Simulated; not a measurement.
# Pr2O2I2, CAM-B3LYP: a self-consistent calculation at fixed positions

Program: an electronic-structure code (development build), plane waves with its own PAW datasets. The cell matches entry 1530611 of the Crystallography Open Database, at 0.988 times its volume per atom.

## Input

Lengths are in Å, energies in eV and positions fractional. Keys for the starting density, mixing and convergence are left out.

```yaml
crystal:
  lattice:
    - [4.069834, 0.0, 0.0]
    - [0.0, 4.069834, 0.0]
    - [0.0, 0.0, 9.125751]
  atoms:
    - { symbol: Pr, position: [0.0, 0.5, 0.131], spin: 2.0 }
    - { symbol: Pr, position: [0.5, 0.0, 0.869], spin: 2.0 }
    - { symbol: O, position: [0.0, 0.0, 0.0] }
    - { symbol: O, position: [0.5, 0.5, 0.0] }
    - { symbol: I, position: [0.0, 0.5, 0.672] }
    - { symbol: I, position: [0.5, 0.0, 0.328] }
kpoints:
  mp_grid: { grid: [5, 5, 2], shift: [0, 0, 0] }
magnetization:
  spin_polarized: true
scf:
  occupations: { method: cold, width: 0.0757 }
hamiltonian:
  pseudopotentials: { kind: paw }
  xc: cam_b3lyp
basis:
  ecutwfc: 420
```

## Result

- Free energy: -30139.9759 eV per cell, -5023.3293 eV per atom (its zero depends on the PAW datasets)
- Energy extrapolated to zero smearing: -30139.9759 eV per cell
- Valence electrons: 72
- k-points at the start of the run: 12
- Spin: collinear
- Total spin moment of the cell: about 4.0 μB

Electrons near each atom are the smooth valence density's integral over a sphere (radii in Å: Pr 1.40, O 0.95, I 1.40). The spheres may overlap, only waves up to 11 Å⁻¹ are summed, and the values aren't ionic charges. The spin moments are the program's own, from other spheres that don't overlap.

| Atom | Electrons | Spin moment, μB |
|---|---|---|
| Pr 1 | 10.35 | 1.91 |
| Pr 2 | 10.35 | 1.91 |
| O 3 | 5.77 | -0.02 |
| O 4 | 5.77 | -0.02 |
| I 5 | 15.20 | -0.01 |
| I 6 | 15.20 | -0.01 |

Long-wave Fourier components of the smooth valence density, as its integral over the cell times exp(-iG·r), in electrons:

| h k l | d, Å | Re | Im |
|---|---|---|---|
| 0 0 1 | 9.126 | 12.5 | 0.00 |
| 0 0 2 | 4.563 | -5.13 | 0.00 |
| 0 1 1 | 3.717 | 0.00 | -10.6 |
| 0 1 -1 | 3.717 | 0.00 | 10.6 |
| 1 0 1 | 3.717 | 0.00 | 10.6 |
| 1 0 -1 | 3.717 | 0.00 | -10.6 |
| 0 0 3 | 3.042 | 20.7 | 0.00 |
| 0 1 2 | 3.037 | 0.00 | 28.4 |
| 0 1 -2 | 3.037 | 0.00 | -28.4 |
| 1 0 2 | 3.037 | 0.00 | -28.4 |
| 1 0 -2 | 3.037 | 0.00 | 28.4 |
| 1 1 0 | 2.878 | -21.1 | 0.00 |
| 1 -1 0 | 2.878 | -21.1 | 0.00 |
| 1 1 1 | 2.745 | 10.7 | 0.00 |

This state isn't known to be the ground state. A hybrid can settle in a wrong state on a partly filled d or f shell, so these values are doubtful.
